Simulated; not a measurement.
# Fe3Ge2, r2SCAN: a self-consistent calculation at fixed positions

Program: an electronic-structure code (development build), plane waves with its own PAW datasets. The cell is a known structure type with other elements put in, then strained and with its atoms displaced. It was generated, and needn't be a real material.

## Input

Lengths are in Å, energies in eV and positions fractional. Keys for the starting density, mixing and convergence are left out.

```yaml
crystal:
  lattice:
    - [0.052576, 3.562598, 0.011957]
    - [3.671117, 0.052576, -0.031972]
    - [1.904197, 1.791748, -4.916174]
  atoms:
    - { symbol: Fe, position: [0.729122, 0.278688, 0.49257] }
    - { symbol: Fe, position: [0.24432, 0.768851, 0.518724] }
    - { symbol: Ge, position: [0.343779, 0.343381, 0.262423] }
    - { symbol: Ge, position: [0.656822, 0.597823, 0.765584] }
    - { symbol: Fe, position: [0.03374, 0.022738, 0.974375] }
kpoints:
  mp_grid: { grid: [5, 5, 4], shift: [0.0, 0.5, 0.5] }
magnetization:
  spin_polarized: false
scf:
  occupations: { method: cold, width: 0.0231 }
  lower_state_search: "off"
hamiltonian:
  pseudopotentials: { kind: paw }
  xc: r2scan
basis:
  ecutwfc: 500
```

## Result

- Free energy: -22057.6406 eV per cell, -4411.5281 eV per atom (its zero depends on the PAW datasets)
- Energy extrapolated to zero smearing: -22057.6406 eV per cell
- Valence electrons: 76
- k-points at the start of the run: 50
- Spin: not polarised

Electrons near each atom are the smooth valence density's integral over a sphere (radii in Å: Fe 1.40, Ge 1.40). The spheres may overlap, only waves up to 11 Å⁻¹ are summed, and the values aren't ionic charges.

| Atom | Electrons |
|---|---|
| Fe 1 | 16.68 |
| Fe 2 | 16.80 |
| Ge 3 | 14.07 |
| Ge 4 | 13.91 |
| Fe 5 | 15.29 |

Long-wave Fourier components of the smooth valence density, as its integral over the cell times exp(-iG·r), in electrons:

| h k l | d, Å | Re | Im |
|---|---|---|---|
| 0 0 1 | 4.905 | -14.0 | 3.22 |
| 0 1 1 | 3.457 | -4.00 | -1.00 |
| 0 1 0 | 3.417 | -2.85 | -4.30 |
| 1 0 0 | 3.355 | -0.66 | -2.65 |
| 1 0 1 | 3.340 | -1.85 | 1.09 |
| 1 1 1 | 2.594 | 6.67 | 1.75 |
| 1 -1 0 | 2.519 | 7.05 | -8.66 |
| 0 1 2 | 2.463 | 24.3 | 1.35 |
| 0 0 2 | 2.453 | 12.5 | 4.82 |
| 0 1 -1 | 2.421 | 23.3 | 0.01 |
| 1 0 -1 | 2.417 | 22.5 | -2.53 |
| 1 0 2 | 2.401 | 14.6 | -0.57 |
| 1 1 2 | 2.300 | 31.8 | -2.86 |
| 1 1 0 | 2.286 | 24.4 | -5.20 |

This state isn't known to be the ground state.
